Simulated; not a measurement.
# Ca2Os, LDA with spin-orbit coupling: a self-consistent calculation at fixed positions

Program: an electronic-structure code (development build), plane waves with its own PAW datasets. The cell is a known structure type with other elements put in, at an estimated volume. It was generated, and needn't be a real material.

## Input

Lengths are in Å, energies in eV and positions fractional. Keys for the starting density, mixing and convergence are left out.

```yaml
crystal:
  lattice:
    - [1.90076, 3.292212, 0.0]
    - [-1.90076, 3.292212, 0.0]
    - [-1.90076, 1.0974, 6.628108]
  atoms:
    - { symbol: Ca, position: [0.26631, 0.46738, 0.79893] }
    - { symbol: Ca, position: [0.73369, 0.53262, 0.20107] }
    - { symbol: Os, position: [0.0, 0.0, 0.9999], spin: 2, spin_axis: [-0.27224, 0.15717, 0.94931] }
kpoints:
  mp_grid: { grid: [6, 6, 3], shift: [0.0, 0.5, 0.0] }
magnetization:
  noncollinear: true
  spin_orbit: true
scf:
  occupations: { method: gaussian, width: 0.0119 }
hamiltonian:
  pseudopotentials: { kind: paw_fr }
  xc: lda
basis:
  ecutwfc: 420
```

## Result

- Free energy: -14688.6327 eV per cell, -4896.2109 eV per atom (its zero depends on the PAW datasets)
- Energy extrapolated to zero smearing: -14688.6325 eV per cell
- Valence electrons: 36
- k-points at the start of the run: 108
- Spin: spinor wavefunctions, with every site's spin moment under 0.01 μB

Electrons near each atom are the smooth valence density's integral over a sphere (radii in Å: Ca 1.40, Os 1.40). The spheres may overlap, only waves up to 11 Å⁻¹ are summed, and the values aren't ionic charges.

| Atom | Electrons |
|---|---|
| Ca 1 | 8.96 |
| Ca 2 | 8.96 |
| Os 3 | 15.12 |

Long-wave Fourier components of the smooth valence density, as its integral over the cell times exp(-iG·r), in electrons:

| h k l | d, Å | Re | Im |
|---|---|---|---|
| 0 0 1 | 6.628 | 19.7 | 0.01 |
| 0 1 1 | 3.248 | 8.68 | 0.01 |
| 1 0 0 | 3.248 | 8.70 | 0.00 |
| 1 1 0 | 3.248 | 8.70 | 0.00 |
| 0 1 0 | 3.125 | -1.90 | 0.00 |
| 1 0 -1 | 3.125 | -1.88 | -0.01 |
| 1 1 1 | 3.125 | -1.88 | 0.01 |
| 1 1 -1 | 2.745 | 17.9 | -0.01 |
| 0 1 2 | 2.745 | 17.9 | 0.01 |
| 1 0 1 | 2.745 | 17.9 | 0.01 |
| 0 1 -1 | 2.536 | 2.71 | 0.00 |
| 1 0 -2 | 2.536 | 2.73 | -0.01 |
| 1 1 2 | 2.536 | 2.73 | 0.01 |
| 0 0 3 | 2.209 | -0.48 | 0.01 |

This state isn't known to be the ground state.
